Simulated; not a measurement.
# SnErPd, LDA +U with spin-orbit coupling: a self-consistent calculation at fixed positions

Program: an electronic-structure code (development build), plane waves with its own PAW datasets. The cell is a crystal's, with a point defect. It was generated, and needn't be a real material.

## Input

Lengths are in Å, energies in eV and positions fractional. Keys for the starting density, mixing and convergence are left out.

```yaml
crystal:
  lattice:
    - [-0.00642, 3.334957, 3.336141]
    - [3.337853, -0.01182, 3.341541]
    - [3.330425, 3.33293, -0.004393]
  atoms:
    - { symbol: Sn, position: [0.488807, 0.505501, 0.517985] }
    - { symbol: Er, position: [0.004185, 0.013423, 0.004997] }
    - { symbol: Pd, position: [0.775008, 0.757268, 0.731555] }
kpoints:
  mp_grid: { grid: [5, 5, 5], shift: [0.0, 0.0, 0.5] }
magnetization:
  noncollinear: true
  spin_orbit: true
scf:
  occupations: { method: fermi_dirac }
hamiltonian:
  pseudopotentials: { kind: paw_fr }
  xc: lda
  hubbard:
    projectors: all-electron-ortho-atomic
    sites: [{ species: Er, l: f, u_eff: 6.18 }]
basis:
  ecutwfc: 420
```

## Result

- Free energy: -24604.9214 eV per cell, -8201.6405 eV per atom (its zero depends on the PAW datasets)
- Energy extrapolated to zero smearing: -24604.8672 eV per cell
- Valence electrons: 54
- k-points at the start of the run: 63
- Spin: spinor wavefunctions, with every site's spin moment under 0.01 μB

Electrons near each atom are the smooth valence density's integral over a sphere (radii in Å: Sn 1.40, Er 1.40, Pd 1.40). The spheres may overlap, only waves up to 11 Å⁻¹ are summed, and the values aren't ionic charges.

| Atom | Electrons |
|---|---|
| Sn 1 | 12.28 |
| Er 2 | 20.13 |
| Pd 3 | 17.36 |

Eigenvalues of the Hubbard occupation matrices (spin and orbital together):

- Er 2 4f: 0.00 0.00 0.98 0.98 0.98 0.98 0.99 0.99 0.99 0.99 0.99 0.99 1.00 1.00

Long-wave Fourier components of the smooth valence density, as the integral over the cell of the density times exp(-iG·r), in electrons:

| h k l | d, Å | Re | Im |
|---|---|---|---|
| 0 1 0 | 3.865 | 7.52 | 12.7 |
| 1 0 0 | 3.857 | 9.14 | 12.4 |
| 0 0 1 | 3.854 | 5.39 | 14.2 |
| 1 1 1 | 3.847 | 5.62 | -15.3 |
| 1 1 0 | 3.341 | 12.0 | 1.14 |
| 1 0 1 | 3.340 | 11.8 | -0.76 |
| 0 1 1 | 3.337 | 11.7 | -3.99 |
| 1 -1 0 | 2.366 | 27.7 | 0.35 |
| 0 1 -1 | 2.365 | 27.7 | -1.63 |
| 1 2 1 | 2.361 | 27.4 | -4.68 |
| 1 0 -1 | 2.361 | 27.3 | -1.25 |
| 2 1 1 | 2.359 | 27.3 | -4.32 |
| 1 1 2 | 2.356 | 27.5 | -3.05 |
| 1 -1 1 | 2.018 | 5.18 | 7.73 |

A later search on this cell and these settings reached a lower state, so the state above isn't the ground state. An open f shell has many self-consistent states, and a run often ends in a higher one.
